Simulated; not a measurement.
# Na2Cl2Hg, r2SCAN: a self-consistent calculation at fixed positions

Program: an electronic-structure code (development build), plane waves with its own PAW datasets. The cell is a known structure type with other elements put in, at an estimated volume. It was generated, and needn't be a real material.

## Input

Lengths are in Å, energies in eV and positions fractional. Keys for the starting density, mixing and convergence are left out.

```yaml
crystal:
  lattice:
    - [0.0, 3.826545, 0.0]
    - [3.826545, 0.0, 0.0]
    - [1.913273, 1.913273, -7.451694]
  atoms:
    - { symbol: Na, position: [0.325, 0.325, 0.35] }
    - { symbol: Na, position: [0.675, 0.675, 0.65] }
    - { symbol: Cl, position: [0.147, 0.147, 0.706] }
    - { symbol: Cl, position: [0.853, 0.853, 0.294] }
    - { symbol: Hg, position: [0.0, 0.0, 0.0] }
kpoints:
  mp_grid: { grid: [5, 5, 3], shift: [0.0, 0.0, 0.5] }
magnetization:
  spin_polarized: false
scf:
  occupations: { method: fermi_dirac, width: 0.1041 }
  lower_state_search: "off"
hamiltonian:
  pseudopotentials: { kind: paw }
  xc: r2scan
basis:
  ecutwfc: 500
```

## Result

- Free energy: -18974.6067 eV per cell, -3794.9213 eV per atom (its zero depends on the PAW datasets)
- Energy extrapolated to zero smearing: -18974.5832 eV per cell
- Valence electrons: 52
- k-points at the start of the run: 24
- Spin: not polarised

Electrons near each atom are the smooth valence density's integral over a sphere (radii in Å: Na 1.40, Cl 1.28, Hg 1.40). The spheres may overlap, only waves up to 11 Å⁻¹ are summed, and the values aren't ionic charges.

| Atom | Electrons |
|---|---|
| Na 1 | 8.32 |
| Na 2 | 8.32 |
| Cl 3 | 6.49 |
| Cl 4 | 6.49 |
| Hg 5 | 18.92 |

Long-wave Fourier components of the smooth valence density, as its integral over the cell times exp(-iG·r), in electrons:

| h k l | d, Å | Re | Im |
|---|---|---|---|
| 0 0 1 | 7.452 | 5.22 | 0.00 |
| 0 0 2 | 3.726 | 2.72 | 0.00 |
| 0 1 0 | 3.706 | 13.3 | 0.00 |
| 0 1 1 | 3.706 | 13.3 | 0.00 |
| 1 0 0 | 3.706 | 13.3 | 0.00 |
| 1 0 1 | 3.706 | 13.3 | 0.00 |
| 0 1 2 | 3.031 | 19.0 | 0.00 |
| 0 1 -1 | 3.031 | 19.0 | 0.00 |
| 1 0 2 | 3.031 | 19.0 | 0.00 |
| 1 0 -1 | 3.031 | 19.0 | 0.00 |
| 1 1 1 | 2.706 | 30.1 | 0.00 |
| 1 -1 0 | 2.706 | 30.1 | 0.00 |
| 1 1 0 | 2.543 | 1.89 | 0.00 |
| 1 1 2 | 2.543 | 1.89 | 0.00 |

This state isn't known to be the ground state.
